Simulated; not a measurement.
# BaTm2CoO5, PBE +U: a self-consistent calculation at fixed positions

Program: an electronic-structure code (development build), plane waves with its own PAW datasets. The cell is a known structure type with other elements put in, at an estimated volume. It was generated, and needn't be a real material.

## Input

Lengths are in Å, energies in eV and positions fractional. Keys for the starting density, mixing and convergence are left out.

```yaml
crystal:
  lattice:
    - [0.0, 5.73898776, 0.0]
    - [3.69214791, 0.0, 0.0]
    - [1.84607395, 2.86949438, -5.69002003]
  atoms:
    - { symbol: Ba, position: [0.0, 0.0, 0.0], spin: 0.0 }
    - { symbol: Tm, position: [0.7033, 0.2033, 0.5934], spin: 2.0 }
    - { symbol: Tm, position: [0.2967, 0.7967, 0.4066], spin: 2.0 }
    - { symbol: Co, position: [0.5, 0.5, 0.0], spin: 3.0 }
    - { symbol: O, position: [0.5, 0.0, 0.0], spin: 0.0 }
    - { symbol: O, position: [0.109, 0.351, 0.298], spin: 0.0 }
    - { symbol: O, position: [0.593, 0.351, 0.298], spin: 0.0 }
    - { symbol: O, position: [0.891, 0.649, 0.702], spin: 0.0 }
    - { symbol: O, position: [0.407, 0.649, 0.702], spin: 0.0 }
kpoints:
  mp_grid: { grid: [4, 5, 3], shift: [0.5, 0.0, 0.0] }
magnetization:
  spin_polarized: true
scf:
  occupations: { method: gaussian, width: 0.028 }
hamiltonian:
  pseudopotentials: { kind: paw }
  xc: pbe
  hubbard: { projectors: atomic, sites: [{ species: Tm, l: f, u_eff: 6.8 }] }
basis:
  ecutwfc: 420
```

## Result

- Free energy: -39745.0456 eV per cell, -4416.1162 eV per atom (its zero depends on the PAW datasets)
- Energy extrapolated to zero smearing: -39745.0442 eV per cell
- Valence electrons: 103
- k-points at the start of the run: 30 (the crystal's symmetry wasn't imposed)
- Spin: collinear
- Total spin moment of the cell: about 6.2 μB

Electrons near each atom are the smooth valence density's integral over a sphere (radii in Å: Ba 1.40, Tm 1.40, Co 1.39, O 0.95). The spheres may overlap, only waves up to 11 Å⁻¹ are summed, and the values aren't ionic charges. The spin moments are the program's own, from other spheres that don't overlap.

| Atom | Electrons | Spin moment, μB |
|---|---|---|
| Ba 1 | 7.39 | 0.00 |
| Tm 2 | 20.90 | 1.97 |
| Tm 3 | 20.90 | 1.97 |
| Co 4 | 17.23 | 1.79 |
| O 5 | 5.80 | 0.09 |
| O 6 | 5.67 | 0.04 |
| O 7 | 5.67 | 0.04 |
| O 8 | 5.67 | 0.04 |
| O 9 | 5.67 | 0.04 |

Long-wave Fourier components of the smooth valence density, as its integral over the cell times exp(-iG·r), in electrons:

| h k l | d, Å | Re | Im |
|---|---|---|---|
| 0 0 1 | 5.690 | -12.0 | 0.00 |
| 1 0 1 | 5.124 | -25.9 | 0.00 |
| 1 0 0 | 5.124 | -25.9 | 0.00 |
| 0 1 0 | 3.512 | -6.07 | 0.00 |
| 0 1 1 | 3.512 | -6.07 | 0.00 |
| 1 0 2 | 3.164 | 12.0 | 0.00 |
| 1 0 -1 | 3.164 | 12.0 | 0.00 |
| 1 1 1 | 3.105 | -19.2 | 0.00 |
| 1 -1 0 | 3.105 | -19.2 | 0.00 |
| 2 0 1 | 2.869 | 32.5 | 0.00 |
| 0 0 2 | 2.845 | 16.9 | 0.00 |
| 1 -1 1 | 2.726 | 34.8 | 0.00 |
| 1 1 2 | 2.726 | 34.8 | 0.00 |
| 1 1 0 | 2.726 | 34.8 | 0.00 |

This state isn't known to be the ground state. An open f shell has many self-consistent states, and a run often ends in a higher one.
